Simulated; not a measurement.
# Ga4Cl3BeTe4, r2SCAN: a self-consistent calculation at fixed positions

Program: an electronic-structure code (development build), plane waves with its own PAW datasets. The cell is a crystal's, with a point defect. It was generated, and needn't be a real material.

## Input

Lengths are in Å, energies in eV and positions fractional. Keys for the starting density, mixing and convergence are left out.

```yaml
crystal:
  lattice:
    - [5.855295, -0.169723, 0.030483]
    - [-0.41955, 14.438073, -0.326518]
    - [0.021263, -0.092136, 3.984296]
  atoms:
    - { symbol: Ga, position: [0.0394, 0.313516, 0.001864] }
    - { symbol: Ga, position: [0.970738, 0.683946, 0.977603] }
    - { symbol: Ga, position: [0.531043, 0.19158, 0.504729] }
    - { symbol: Ga, position: [0.474303, 0.818342, 0.522924] }
    - { symbol: Cl, position: [0.244577, 0.42933, 0.984752] }
    - { symbol: Cl, position: [0.750314, 0.574748, 4.2e-05] }
    - { symbol: Cl, position: [0.756075, 0.06905, 0.495365] }
    - { symbol: Be, position: [0.213286, 0.92732, 0.494022] }
    - { symbol: Te, position: [0.257533, 0.157572, 0.001614] }
    - { symbol: Te, position: [0.75461, 0.846085, 0.981233] }
    - { symbol: Te, position: [0.733456, 0.342108, 0.483659] }
    - { symbol: Te, position: [0.263831, 0.659889, 0.509811] }
kpoints:
  mp_grid: { grid: [3, 2, 5], shift: [0.5, 0.0, 0.5] }
magnetization:
  spin_polarized: false
scf:
  occupations: { method: fermi_dirac }
  lower_state_search: "off"
hamiltonian:
  pseudopotentials: { kind: paw }
  xc: r2scan
total_charge: -2
basis:
  ecutwfc: 500
```

## Result

- Free energy: -46473.8284 eV per cell, -3872.8190 eV per atom (its zero depends on the PAW datasets)
- Energy extrapolated to zero smearing: -46473.7447 eV per cell
- Valence electrons: 141
- k-points at the start of the run: 16
- Spin: not polarised

Electrons near each atom are the smooth valence density's integral over a sphere (radii in Å: Ga 1.40, Cl 1.28, Be 1.31, Te 1.40). The spheres may overlap, only waves up to 11 Å⁻¹ are summed, and the values aren't ionic charges.

| Atom | Electrons |
|---|---|
| Ga 1 | 12.48 |
| Ga 2 | 12.50 |
| Ga 3 | 12.34 |
| Ga 4 | 12.32 |
| Cl 5 | 6.43 |
| Cl 6 | 6.44 |
| Cl 7 | 6.25 |
| Be 8 | 1.35 |
| Te 9 | 14.28 |
| Te 10 | 14.23 |
| Te 11 | 14.31 |
| Te 12 | 14.31 |

Long-wave Fourier components of the smooth valence density, as its integral over the cell times exp(-iG·r), in electrons:

| h k l | d, Å | Re | Im |
|---|---|---|---|
| 0 1 0 | 14.409 | -3.98 | -2.32 |
| 0 2 0 | 7.204 | -43.1 | -2.41 |
| 1 0 0 | 5.848 | -2.28 | 4.09 |
| 1 -1 0 | 5.531 | -13.4 | 3.30 |
| 1 1 0 | 5.313 | -18.2 | 5.61 |
| 0 3 0 | 4.803 | 0.10 | -1.18 |
| 1 -2 0 | 4.674 | 28.4 | 4.00 |
| 1 2 0 | 4.417 | -24.0 | 2.78 |
| 0 0 1 | 3.981 | 3.80 | 4.17 |
| 0 1 -1 | 3.883 | 0.76 | 0.86 |
| 1 -3 0 | 3.821 | 40.1 | 2.05 |
| 0 1 1 | 3.793 | -9.26 | 1.99 |
| 1 3 0 | 3.611 | 29.8 | -0.39 |
| 0 4 0 | 3.602 | -34.3 | -2.59 |

This state isn't known to be the ground state.
